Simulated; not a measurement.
# As2Se4Be2, r2SCAN: a self-consistent calculation at fixed positions

Program: an electronic-structure code (development build), plane waves with its own PAW datasets. The cell is a known structure type with other elements put in, at an estimated volume, with no exact symmetry. It was generated, and needn't be a real material.

## Input

Lengths are in Å, energies in eV and positions fractional. Keys for the starting density, mixing and convergence are left out.

```yaml
crystal:
  lattice:
    - [-0.00305238, 5.29347352, -0.02020846]
    - [5.82665615, -2.6501199, 0.01388618]
    - [2.06411514, 0.01742328, -4.87388738]
  atoms:
    - { symbol: As, position: [0.561314, 0.563724, 0.667477] }
    - { symbol: As, position: [0.008377, 0.564564, 0.169014] }
    - { symbol: Se, position: [0.532211, 0.489841, 0.268983] }
    - { symbol: Se, position: [0.965705, 0.496011, 0.756114] }
    - { symbol: Se, position: [0.752725, 0.978252, 0.505474] }
    - { symbol: Se, position: [0.227915, 0.980035, 0.008028] }
    - { symbol: Be, position: [0.744794, 0.004302, 0.002291] }
    - { symbol: Be, position: [0.265319, 0.004405, 0.494089] }
kpoints:
  mp_grid: { grid: [4, 4, 4], shift: [0.0, 0.0, 0.5] }
magnetization:
  spin_polarized: false
scf:
  occupations: { method: methfessel_paxton, width: 0.1253 }
  lower_state_search: "off"
hamiltonian:
  pseudopotentials: { kind: paw }
  xc: r2scan
basis:
  ecutwfc: 500
```

## Result

- Free energy: -31826.1584 eV per cell, -3978.2698 eV per atom (its zero depends on the PAW datasets)
- Energy extrapolated to zero smearing: -31826.1578 eV per cell
- Valence electrons: 98
- k-points at the start of the run: 32
- Spin: not polarised

Electrons near each atom are the smooth valence density's integral over a sphere (radii in Å: As 1.40, Se 1.40, Be 1.31). The spheres may overlap, only waves up to 11 Å⁻¹ are summed, and the values aren't ionic charges.

| Atom | Electrons |
|---|---|
| As 1 | 14.39 |
| As 2 | 14.34 |
| Se 3 | 15.22 |
| Se 4 | 15.20 |
| Se 5 | 15.20 |
| Se 6 | 15.19 |
| Be 7 | 1.34 |
| Be 8 | 1.35 |

Long-wave Fourier components of the smooth valence density, as its integral over the cell times exp(-iG·r), in electrons:

| h k l | d, Å | Re | Im |
|---|---|---|---|
| 0 1 0 | 5.365 | -21.5 | 12.5 |
| 0 0 1 | 4.875 | -1.20 | -0.24 |
| 1 -1 0 | 4.755 | 2.64 | -10.3 |
| 1 0 0 | 4.740 | 2.83 | 9.66 |
| 0 1 1 | 4.611 | 0.78 | -0.42 |
| 1 0 1 | 3.750 | 8.64 | -20.7 |
| 1 -1 -1 | 3.727 | -8.78 | -19.9 |
| 1 -1 1 | 3.153 | -18.0 | -27.0 |
| 1 0 -1 | 3.130 | 17.7 | -28.0 |
| 0 1 -1 | 3.063 | 1.32 | 0.21 |
| 1 1 1 | 3.000 | 4.85 | -22.1 |
| 1 -2 -1 | 2.996 | -4.98 | -22.1 |
| 1 -2 0 | 2.969 | 0.40 | 7.69 |
| 1 1 0 | 2.958 | -0.19 | -6.34 |

This state isn't known to be the ground state.
